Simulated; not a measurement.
# P8Cu8La6, r2SCAN +U: a self-consistent calculation at fixed positions

Program: an electronic-structure code (development build), plane waves with its own PAW datasets. The cell is disordered. It was generated, and needn't be a real material.

## Input

Lengths are in Å, energies in eV and positions fractional. Keys for the starting density, mixing and convergence are left out.

```yaml
crystal:
  lattice:
    - [7.487669, 0.739704, -0.047027]
    - [0.370237, 8.310562, -0.629168]
    - [0.209396, 0.120962, 7.035571]
  atoms:
    - { symbol: P, position: [0.828166, 0.588578, 0.366228], spin: 0.0 }
    - { symbol: P, position: [0.234839, 0.059138, 0.315505], spin: 0.0 }
    - { symbol: P, position: [0.643215, 0.028032, 0.264231], spin: 0.0 }
    - { symbol: P, position: [0.376587, 0.271108, 0.389176], spin: 0.0 }
    - { symbol: Cu, position: [0.435311, 0.799605, 0.181088], spin: 1.0 }
    - { symbol: Cu, position: [0.493168, 0.664554, 0.646834], spin: -1.0 }
    - { symbol: Cu, position: [0.460001, 0.934549, 0.504861], spin: 1.0 }
    - { symbol: Cu, position: [0.369716, 0.518105, 0.088586], spin: -1.0 }
    - { symbol: Cu, position: [0.60904, 0.175812, 0.592765], spin: 1.0 }
    - { symbol: Cu, position: [0.923753, 0.036414, 0.408648], spin: -1.0 }
    - { symbol: Cu, position: [0.600179, 0.417308, 0.824294], spin: 1.0 }
    - { symbol: Cu, position: [0.851897, 0.333872, 0.504668], spin: -1.0 }
    - { symbol: La, position: [0.149605, 0.717271, 0.432425], spin: 0.0 }
    - { symbol: La, position: [0.081948, 0.90204, 0.012258], spin: 0.0 }
    - { symbol: La, position: [0.636541, 0.92655, 0.875421], spin: 0.0 }
    - { symbol: La, position: [0.173632, 0.177025, 0.69671], spin: 0.0 }
    - { symbol: La, position: [0.065946, 0.334875, 0.149742], spin: 0.0 }
    - { symbol: La, position: [0.92729, 0.577181, 0.79677], spin: 0.0 }
    - { symbol: P, position: [0.7613, 0.213764, 0.006062], spin: 0.0 }
    - { symbol: P, position: [0.666116, 0.584827, 0.088691], spin: 0.0 }
    - { symbol: P, position: [0.557274, 0.504883, 0.35702], spin: 0.0 }
    - { symbol: P, position: [0.298564, 0.479243, 0.729979], spin: 0.0 }
kpoints:
  mp_grid: { grid: [3, 3, 3], shift: [0.5, 0.5, 0.0] }
magnetization:
  spin_polarized: true
scf:
  occupations: { method: cold, width: 0.0142 }
hamiltonian:
  pseudopotentials: { kind: paw }
  xc: r2scan
  hubbard:
    projectors: all-electron-ortho-atomic
    sites: [{ species: Cu, l: d, u_eff: 4.88 }]
basis:
  ecutwfc: 500
```

## Result

- Free energy: -96708.3927 eV per cell, -4395.8360 eV per atom (its zero depends on the PAW datasets)
- Energy extrapolated to zero smearing: -96708.3926 eV per cell
- Valence electrons: 258
- k-points at the start of the run: 14
- Spin: collinear

Electrons near each atom are the smooth valence density's integral over a sphere (radii in Å: P 1.39, Cu 1.40, La 1.40). The spheres may overlap, only waves up to 11 Å⁻¹ are summed, and the values aren't ionic charges. The spin moments are the program's own, from other spheres that don't overlap.

| Atom | Electrons | Spin moment, μB |
|---|---|---|
| P 1 | 4.79 | 0.00 |
| P 2 | 4.94 | 0.00 |
| P 3 | 4.48 | 0.00 |
| P 4 | 4.68 | 0.00 |
| Cu 5 | 18.77 | 0.00 |
| Cu 6 | 18.71 | 0.00 |
| Cu 7 | 18.86 | 0.00 |
| Cu 8 | 18.70 | 0.00 |
| Cu 9 | 18.64 | 0.00 |
| Cu 10 | 18.65 | 0.00 |
| Cu 11 | 18.83 | 0.00 |
| Cu 12 | 18.67 | 0.00 |
| La 13 | 8.29 | -0.01 |
| La 14 | 8.30 | -0.01 |
| La 15 | 8.29 | -0.03 |
| La 16 | 8.38 | 0.03 |
| La 17 | 8.38 | 0.01 |
| La 18 | 8.40 | -0.06 |
| P 19 | 4.46 | 0.00 |
| P 20 | 4.91 | 0.00 |
| P 21 | 4.80 | 0.00 |
| P 22 | 4.64 | 0.00 |

Long-wave Fourier components of the smooth valence density, as its integral over the cell times exp(-iG·r), in electrons:

| h k l | d, Å | Re | Im |
|---|---|---|---|
| 0 1 0 | 8.242 | -6.32 | -3.12 |
| 1 0 0 | 7.443 | -48.8 | 12.0 |
| 0 0 1 | 7.024 | -37.6 | 2.22 |
| 1 1 0 | 5.969 | 42.1 | -29.5 |
| 0 1 -1 | 5.515 | -48.9 | 39.0 |
| 1 0 1 | 5.196 | -25.2 | -38.1 |
| 0 1 1 | 5.192 | -17.1 | 0.12 |
| 1 -1 0 | 5.166 | -19.5 | 29.2 |
| 1 0 -1 | 5.025 | 20.6 | -1.44 |
| 1 1 -1 | 4.588 | 8.89 | 16.1 |
| 1 1 1 | 4.510 | -2.97 | 12.6 |
| 1 -1 1 | 4.290 | 60.5 | 2.52 |
| 0 2 0 | 4.121 | 15.8 | 7.00 |
| 1 -1 -1 | 4.044 | 9.49 | -1.68 |

This state isn't known to be the ground state.
